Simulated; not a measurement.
# Sr2Cd2S8, a composed functional: a self-consistent calculation at fixed positions

Program: an electronic-structure code (development build), plane waves with its own PAW datasets. The cell is a known structure type with other elements put in, at an estimated volume. It was generated, and needn't be a real material.

## Input

Lengths are in Å, energies in eV and positions fractional. Keys for the starting density, mixing and convergence are left out.

```yaml
crystal:
  lattice:
    - [4.544067, 0.0, 0.0]
    - [2.272033, -8.360991, 0.0]
    - [0.0, 0.0, -6.507353]
  atoms:
    - { symbol: Sr, position: [0.34183, 0.31634, 0.95382] }
    - { symbol: Sr, position: [0.65817, 0.68366, 0.45382] }
    - { symbol: Cd, position: [0.9165, 0.167, 0.4052] }
    - { symbol: Cd, position: [0.0835, 0.833, 0.9052] }
    - { symbol: S, position: [0.8398, 0.3204, 0.687] }
    - { symbol: S, position: [0.1602, 0.6796, 0.187] }
    - { symbol: S, position: [0.0327, 0.9346, 0.5709] }
    - { symbol: S, position: [0.9673, 0.0654, 0.0709] }
    - { symbol: S, position: [0.7999, 0.4002, 0.2131] }
    - { symbol: S, position: [0.2001, 0.5998, 0.7131] }
    - { symbol: S, position: [0.4157, 0.1686, 0.387] }
    - { symbol: S, position: [0.5843, 0.8314, 0.887] }
kpoints:
  mp_grid: { grid: [4, 2, 3], shift: [0.0, 0.0, 0.5] }
magnetization:
  spin_polarized: false
scf:
  occupations: { method: fermi_dirac }
  lower_state_search: "off"
hamiltonian:
  pseudopotentials: { kind: paw }
  xc: { exchange: { b88: 0.33, rpbe: 0.67 }, correlation: pbesol }
basis:
  ecutwfc: 420
```

## Result

- Free energy: -30933.5961 eV per cell, -2577.7997 eV per atom (its zero depends on the PAW datasets)
- Energy extrapolated to zero smearing: -30933.4218 eV per cell
- Valence electrons: 108
- k-points at the start of the run: 12
- Spin: not polarised

Electrons near each atom are the smooth valence density's integral over a sphere (radii in Å: Sr 1.40, Cd 1.40, S 1.32). The spheres may overlap, only waves up to 11 Å⁻¹ are summed, and the values aren't ionic charges.

| Atom | Electrons |
|---|---|
| Sr 1 | 8.11 |
| Sr 2 | 8.11 |
| Cd 3 | 19.70 |
| Cd 4 | 19.70 |
| S 5 | 5.35 |
| S 6 | 5.35 |
| S 7 | 5.43 |
| S 8 | 5.43 |
| S 9 | 5.34 |
| S 10 | 5.34 |
| S 11 | 5.43 |
| S 12 | 5.43 |

Long-wave Fourier components of the smooth valence density, as its integral over the cell times exp(-iG·r), in electrons:

| h k l | d, Å | Re | Im |
|---|---|---|---|
| 0 1 0 | 8.361 | 13.3 | 0.00 |
| 0 1 1 | 5.135 | -17.1 | 16.4 |
| 0 1 -1 | 5.135 | 17.1 | 16.4 |
| 1 0 0 | 4.385 | 28.6 | 0.00 |
| 1 1 0 | 4.385 | 28.6 | 0.00 |
| 0 2 0 | 4.181 | -25.9 | 0.00 |
| 1 0 1 | 3.636 | 10.4 | -18.3 |
| 1 0 -1 | 3.636 | -10.4 | -18.3 |
| 1 1 1 | 3.636 | -10.4 | 18.3 |
| 1 1 -1 | 3.636 | 10.4 | 18.3 |
| 1 -1 0 | 3.522 | 4.29 | 0.00 |
| 1 2 0 | 3.522 | 4.28 | 0.00 |
| 0 2 1 | 3.517 | -20.9 | 28.1 |
| 0 2 -1 | 3.517 | 20.9 | 28.1 |

This state isn't known to be the ground state.
